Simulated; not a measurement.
# Pd4Pr2, r2SCAN: a self-consistent calculation at fixed positions

Program: an electronic-structure code (development build), plane waves with its own PAW datasets. The cell is strained, with displaced atoms. It was generated, and needn't be a real material.

## Input

Lengths are in Å, energies in eV and positions fractional. Keys for the starting density, mixing and convergence are left out.

```yaml
crystal:
  lattice:
    - [-1.833902, 6.249482, 4.949794]
    - [3.855699, -0.036405, 0.12433]
    - [1.761092, 1.939246, -4.799594]
  atoms:
    - { symbol: Pd, position: [0.382347, 0.254726, 0.857617] }
    - { symbol: Pd, position: [0.875937, 0.197101, 0.374107] }
    - { symbol: Pd, position: [0.119885, 0.753536, 0.622079] }
    - { symbol: Pd, position: [0.623052, 0.767506, 0.123057] }
    - { symbol: Pr, position: [0.989138, 0.994152, 0.008297] }
    - { symbol: Pr, position: [0.516443, 0.017408, 0.509193] }
kpoints:
  mp_grid: { grid: [3, 5, 4], shift: [0.0, 0.5, 0.5] }
magnetization:
  spin_polarized: true
scf:
  occupations: { method: fermi_dirac }
hamiltonian:
  pseudopotentials: { kind: paw }
  xc: r2scan
basis:
  ecutwfc: 500
```

## Result

- Free energy: -41842.9172 eV per cell, -6973.8195 eV per atom (its zero depends on the PAW datasets)
- Energy extrapolated to zero smearing: -41842.7981 eV per cell
- Valence electrons: 98
- k-points at the start of the run: 30
- Spin: collinear
- Total spin moment of the cell: about 4.8 μB

Electrons near each atom are the smooth valence density's integral over a sphere (radii in Å: Pd 1.40, Pr 1.40). The spheres may overlap, only waves up to 11 Å⁻¹ are summed, and the values aren't ionic charges. The spin moments are the program's own, from other spheres that don't overlap.

| Atom | Electrons | Spin moment, μB |
|---|---|---|
| Pd 1 | 17.22 | -0.05 |
| Pd 2 | 17.30 | -0.05 |
| Pd 3 | 17.22 | -0.05 |
| Pd 4 | 17.28 | -0.04 |
| Pr 5 | 10.41 | 2.30 |
| Pr 6 | 10.39 | 2.25 |

Long-wave Fourier components of the smooth valence density, as its integral over the cell times exp(-iG·r), in electrons:

| h k l | d, Å | Re | Im |
|---|---|---|---|
| 1 0 0 | 7.652 | -0.20 | 2.63 |
| 0 0 1 | 5.008 | -1.25 | 1.06 |
| 1 0 -1 | 4.889 | -42.9 | 3.03 |
| 2 0 0 | 3.826 | 17.4 | -0.54 |
| 1 0 1 | 3.725 | 14.3 | -1.03 |
| 0 1 0 | 3.662 | 19.9 | 0.15 |
| 2 0 -1 | 3.582 | 1.20 | 0.09 |
| 1 -1 -1 | 3.507 | 5.59 | 1.79 |
| 1 -1 0 | 3.481 | 2.76 | 3.11 |
| 0 1 1 | 3.363 | -0.87 | -2.65 |
| 1 1 0 | 3.150 | 2.21 | 6.74 |
| 2 -1 -1 | 3.039 | -1.34 | -0.31 |
| 2 -1 0 | 2.832 | -33.1 | 2.01 |
| 1 1 1 | 2.776 | -32.9 | -4.42 |

This state isn't known to be the ground state. An open f shell has many self-consistent states, and a run often ends in a higher one.
